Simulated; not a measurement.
# Rb2F6Ge, PBE: a self-consistent calculation at fixed positions

Program: an electronic-structure code (development build), plane waves with its own PAW datasets. The cell is strained, with displaced atoms. It was generated, and needn't be a real material.

## Input

Lengths are in Å, energies in eV and positions fractional. Keys for the starting density, mixing and convergence are left out.

```yaml
crystal:
  lattice:
    - [5.732658, 0.018119, 0.001379]
    - [-2.850638, 5.07059, 0.018075]
    - [0.001135, 0.017833, 4.762898]
  atoms:
    - { symbol: Rb, position: [0.336272, 0.672947, 0.67426] }
    - { symbol: Rb, position: [0.651347, 0.329806, 0.300766] }
    - { symbol: F, position: [0.148151, 0.852141, 0.207384] }
    - { symbol: F, position: [0.134456, 0.272342, 0.191967] }
    - { symbol: F, position: [0.737562, 0.862773, 0.214403] }
    - { symbol: F, position: [0.859788, 0.158873, 0.795396] }
    - { symbol: F, position: [0.284808, 0.142294, 0.804874] }
    - { symbol: F, position: [0.855483, 0.719723, 0.781218] }
    - { symbol: Ge, position: [0.011255, 0.025955, 0.008286] }
kpoints:
  mp_grid: { grid: [4, 4, 4], shift: [0.5, 0.0, 0.5] }
magnetization:
  spin_polarized: false
scf:
  occupations: { method: gaussian, width: 0.2226 }
  lower_state_search: "off"
hamiltonian:
  pseudopotentials: { kind: paw }
  xc: pbe
basis:
  ecutwfc: 420
```

## Result

- Free energy: -15685.6472 eV per cell, -1742.8497 eV per atom (its zero depends on the PAW datasets)
- Energy extrapolated to zero smearing: -15685.6472 eV per cell
- Valence electrons: 74
- k-points at the start of the run: 32
- Spin: not polarised

Electrons near each atom are the smooth valence density's integral over a sphere (radii in Å: Rb 1.40, F 0.96, Ge 1.40). The spheres may overlap, only waves up to 11 Å⁻¹ are summed, and the values aren't ionic charges.

| Atom | Electrons |
|---|---|
| Rb 1 | 7.46 |
| Rb 2 | 7.46 |
| F 3 | 6.77 |
| F 4 | 6.98 |
| F 5 | 6.83 |
| F 6 | 6.80 |
| F 7 | 6.85 |
| F 8 | 6.73 |
| Ge 9 | 17.39 |

Long-wave Fourier components of the smooth valence density, as its integral over the cell times exp(-iG·r), in electrons:

| h k l | d, Å | Re | Im |
|---|---|---|---|
| 0 1 0 | 5.080 | 18.9 | -2.16 |
| 1 0 0 | 5.006 | 18.9 | -0.83 |
| 1 -1 0 | 4.979 | 18.7 | 0.23 |
| 0 0 1 | 4.763 | 17.2 | -0.86 |
| 0 1 1 | 3.487 | 13.9 | -5.24 |
| 0 1 -1 | 3.462 | 16.3 | -2.66 |
| 1 0 1 | 3.458 | 16.7 | -2.00 |
| 1 -1 -1 | 3.447 | 16.9 | 1.74 |
| 1 0 -1 | 3.444 | 14.6 | -0.62 |
| 1 -1 1 | 3.436 | 13.3 | -0.59 |
| 1 1 0 | 2.924 | 9.27 | -2.29 |
| 1 -2 0 | 2.908 | 8.19 | 2.10 |
| 2 -1 0 | 2.866 | 8.78 | 2.56 |
| 0 2 0 | 2.540 | -10.1 | -2.89 |

This state isn't known to be the ground state.
